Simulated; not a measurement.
# Cd2Si2C7, PBEsol with spin-orbit coupling: a self-consistent calculation at fixed positions

Program: an electronic-structure code (development build), plane waves with its own PAW datasets. The cell is a known structure type with other elements put in, at an estimated volume. It was generated, and needn't be a real material.

## Input

Lengths are in Å, energies in eV and positions fractional. Keys for the starting density, mixing and convergence are left out.

```yaml
crystal:
  lattice:
    - [3.403821, 4.44118, 0.0]
    - [3.403821, -4.44118, 0.0]
    - [0.988259, 0.0, -4.601984]
  atoms:
    - { symbol: Cd, position: [0.30687, 0.69313, 0.0] }
    - { symbol: Cd, position: [0.69313, 0.30687, 0.0] }
    - { symbol: Si, position: [0.2189, 0.2189, 0.5875] }
    - { symbol: Si, position: [0.7811, 0.7811, 0.4125] }
    - { symbol: C, position: [0.0, 0.0, 0.5] }
    - { symbol: C, position: [0.3831, 0.3831, 0.2849] }
    - { symbol: C, position: [0.6169, 0.6169, 0.7151] }
    - { symbol: C, position: [0.3865, 0.0857, 0.7803] }
    - { symbol: C, position: [0.9143, 0.6135, 0.2197] }
    - { symbol: C, position: [0.6135, 0.9143, 0.2197] }
    - { symbol: C, position: [0.0857, 0.3865, 0.7803] }
kpoints:
  mp_grid: { grid: [4, 4, 4], shift: [0.5, 0.5, 0.5] }
magnetization:
  noncollinear: true
  spin_orbit: true
scf:
  occupations: { method: gaussian, width: 0.0154 }
hamiltonian:
  pseudopotentials: { kind: paw_fr }
  xc: pbesol
basis:
  ecutwfc: 420
```

## Result

- Free energy: -19312.0822 eV per cell, -1755.6438 eV per atom (its zero depends on the PAW datasets)
- Energy extrapolated to zero smearing: -19312.0818 eV per cell
- Valence electrons: 76
- k-points at the start of the run: 20
- Spin: spinor wavefunctions, with every site's spin moment under 0.01 μB

Electrons near each atom are the smooth valence density's integral over a sphere (radii in Å: Cd 1.40, Si 1.40, C 1.06). The spheres may overlap, only waves up to 11 Å⁻¹ are summed, and the values aren't ionic charges.

| Atom | Electrons |
|---|---|
| Cd 1 | 19.15 |
| Cd 2 | 19.15 |
| Si 3 | 6.52 |
| Si 4 | 6.52 |
| C 5 | 3.99 |
| C 6 | 3.72 |
| C 7 | 3.72 |
| C 8 | 3.66 |
| C 9 | 3.66 |
| C 10 | 3.66 |
| C 11 | 3.66 |

Long-wave Fourier components of the smooth valence density, as its integral over the cell times exp(-iG·r), in electrons:

| h k l | d, Å | Re | Im |
|---|---|---|---|
| 0 1 0 | 5.326 | -11.9 | 0.00 |
| 1 0 0 | 5.326 | -11.9 | 0.00 |
| 0 0 1 | 4.602 | 26.8 | 0.00 |
| 1 -1 0 | 4.441 | -14.7 | 0.00 |
| 0 1 1 | 3.814 | -8.51 | 0.00 |
| 1 0 1 | 3.814 | -8.51 | 0.00 |
| 1 1 0 | 3.328 | 18.9 | 0.00 |
| 0 1 -1 | 3.224 | -15.7 | 0.00 |
| 1 0 -1 | 3.224 | -15.7 | 0.00 |
| 1 -1 1 | 3.196 | -27.5 | 0.00 |
| 1 -1 -1 | 3.196 | -27.5 | 0.00 |
| 1 1 1 | 3.014 | 31.1 | 0.00 |
| 1 -2 0 | 2.705 | 20.6 | 0.00 |
| 2 -1 0 | 2.705 | 20.6 | 0.00 |

This state isn't known to be the ground state.
